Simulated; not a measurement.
# V2Se2O10, r2SCAN: a self-consistent calculation at fixed positions

Program: an electronic-structure code (development build), plane waves with its own PAW datasets. The cell is a known structure type with other elements put in, at an estimated volume. It was generated, and needn't be a real material.

## Input

Lengths are in Å, energies in eV and positions fractional. Keys for the starting density, mixing and convergence are left out.

```yaml
crystal:
  lattice:
    - [4.13426, 0.0, 0.0]
    - [0.0, 8.970938, 0.0]
    - [-0.00393, 0.0, 5.237255]
  atoms:
    - { symbol: V, position: [0.5, 0.5, 0.0] }
    - { symbol: V, position: [0.5, 0.0, 0.0] }
    - { symbol: Se, position: [0.082, 0.75, 0.3124] }
    - { symbol: Se, position: [0.918, 0.25, 0.6876] }
    - { symbol: O, position: [0.466, 0.75, 0.221] }
    - { symbol: O, position: [0.534, 0.25, 0.779] }
    - { symbol: O, position: [0.989, 0.6032, 0.1383] }
    - { symbol: O, position: [0.011, 0.1032, 0.8617] }
    - { symbol: O, position: [0.011, 0.3968, 0.8617] }
    - { symbol: O, position: [0.989, 0.8968, 0.1383] }
    - { symbol: O, position: [0.503, 0.5941, 0.7204] }
    - { symbol: O, position: [0.497, 0.0941, 0.2796] }
    - { symbol: O, position: [0.497, 0.4059, 0.2796] }
    - { symbol: O, position: [0.503, 0.9059, 0.7204] }
kpoints:
  mp_grid: { grid: [4, 2, 4], shift: [0.5, 0.5, 0.5] }
magnetization:
  spin_polarized: false
scf:
  occupations: { method: methfessel_paxton, width: 0.0286 }
  lower_state_search: "off"
hamiltonian:
  pseudopotentials: { kind: paw }
  xc: r2scan
basis:
  ecutwfc: 500
```

## Result

- Free energy: -22461.4024 eV per cell, -1604.3859 eV per atom (its zero depends on the PAW datasets)
- Energy extrapolated to zero smearing: -22461.4019 eV per cell
- Valence electrons: 118
- k-points at the start of the run: 8
- Spin: not polarised

Electrons near each atom are the smooth valence density's integral over a sphere (radii in Å: V 1.40, Se 1.40, O 0.95). The spheres may overlap, only waves up to 11 Å⁻¹ are summed, and the values aren't ionic charges.

| Atom | Electrons |
|---|---|
| V 1 | 13.18 |
| V 2 | 13.18 |
| Se 3 | 17.25 |
| Se 4 | 17.25 |
| O 5 | 5.77 |
| O 6 | 5.77 |
| O 7 | 5.79 |
| O 8 | 5.79 |
| O 9 | 5.79 |
| O 10 | 5.79 |
| O 11 | 5.55 |
| O 12 | 5.55 |
| O 13 | 5.55 |
| O 14 | 5.55 |

Long-wave Fourier components of the smooth valence density, as its integral over the cell times exp(-iG·r), in electrons:

| h k l | d, Å | Re | Im |
|---|---|---|---|
| 0 0 1 | 5.237 | 22.9 | 0.00 |
| 0 1 1 | 4.523 | 32.1 | 0.00 |
| 0 1 -1 | 4.523 | -32.1 | 0.00 |
| 0 2 0 | 4.486 | -2.40 | 0.00 |
| 1 0 0 | 4.134 | -7.78 | 0.00 |
| 1 1 0 | 3.755 | 12.7 | 0.00 |
| 1 -1 0 | 3.755 | -12.7 | 0.00 |
| 0 2 1 | 3.407 | 26.4 | 0.00 |
| 0 2 -1 | 3.407 | 26.4 | 0.00 |
| 1 0 -1 | 3.246 | 0.62 | 0.00 |
| 1 0 1 | 3.244 | -22.0 | 0.00 |
| 1 1 -1 | 3.053 | -30.7 | 0.00 |
| 1 -1 -1 | 3.053 | 30.7 | 0.00 |
| 1 1 1 | 3.050 | 22.5 | 0.00 |

This state isn't known to be the ground state.
